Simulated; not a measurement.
# O6Ti2Hg2, PBEsol: a self-consistent calculation at fixed positions

Program: an electronic-structure code (development build), plane waves with its own PAW datasets. The cell is disordered. It was generated, and needn't be a real material.

## Input

Lengths are in Å, energies in eV and positions fractional. Keys for the starting density, mixing and convergence are left out.

```yaml
crystal:
  lattice:
    - [4.730709, 0.15887, 0.434069]
    - [0.049578, 5.150353, -0.049256]
    - [-0.3024, -0.065292, 4.748879]
  atoms:
    - { symbol: O, position: [0.585654, 0.517024, 0.035328] }
    - { symbol: O, position: [0.348345, 0.529623, 0.558825] }
    - { symbol: O, position: [0.976817, 0.024997, 0.18586] }
    - { symbol: O, position: [0.748376, 0.268943, 0.473801] }
    - { symbol: O, position: [0.21688, 0.840515, 0.919068] }
    - { symbol: O, position: [0.971385, 0.222002, 0.756886] }
    - { symbol: Ti, position: [0.509349, 0.90958, 0.295307] }
    - { symbol: Ti, position: [0.062892, 0.474579, 0.165263] }
    - { symbol: Hg, position: [0.43715, 0.185843, 0.80332] }
    - { symbol: Hg, position: [0.800056, 0.789752, 0.772065] }
kpoints:
  mp_grid: { grid: [4, 4, 4], shift: [0.5, 0.5, 0.5] }
magnetization:
  spin_polarized: false
scf:
  occupations: { method: fermi_dirac }
  lower_state_search: "off"
hamiltonian:
  pseudopotentials: { kind: paw }
  xc: pbesol
basis:
  ecutwfc: 420
```

## Result

- Free energy: -35634.8148 eV per cell, -3563.4815 eV per atom (its zero depends on the PAW datasets)
- Energy extrapolated to zero smearing: -35634.6903 eV per cell
- Valence electrons: 100
- k-points at the start of the run: 32
- Spin: not polarised

Electrons near each atom are the smooth valence density's integral over a sphere (radii in Å: O 0.95, Ti 1.40, Hg 1.40). The spheres may overlap, only waves up to 11 Å⁻¹ are summed, and the values aren't ionic charges.

| Atom | Electrons |
|---|---|
| O 1 | 5.55 |
| O 2 | 5.45 |
| O 3 | 5.41 |
| O 4 | 5.43 |
| O 5 | 5.52 |
| O 6 | 5.46 |
| Ti 7 | 10.64 |
| Ti 8 | 10.54 |
| Hg 9 | 19.00 |
| Hg 10 | 18.83 |

Long-wave Fourier components of the smooth valence density, as its integral over the cell times exp(-iG·r), in electrons:

| h k l | d, Å | Re | Im |
|---|---|---|---|
| 0 1 0 | 5.145 | 7.05 | -0.82 |
| 0 0 1 | 4.756 | 11.6 | 17.3 |
| 1 0 0 | 4.747 | -6.93 | 6.40 |
| 1 1 0 | 3.566 | -13.9 | 8.95 |
| 0 1 -1 | 3.537 | -1.94 | -3.24 |
| 0 1 1 | 3.449 | 3.56 | 9.07 |
| 1 -1 0 | 3.417 | 3.31 | -1.11 |
| 1 0 1 | 3.409 | -1.53 | -9.60 |
| 1 0 -1 | 3.313 | 8.93 | 1.72 |
| 1 1 1 | 2.858 | -17.5 | -8.42 |
| 1 1 -1 | 2.847 | 8.68 | 6.41 |
| 1 -1 1 | 2.825 | 20.5 | 7.24 |
| 1 -1 -1 | 2.727 | -9.88 | -26.3 |
| 0 2 0 | 2.572 | -5.98 | 4.73 |

This state isn't known to be the ground state.
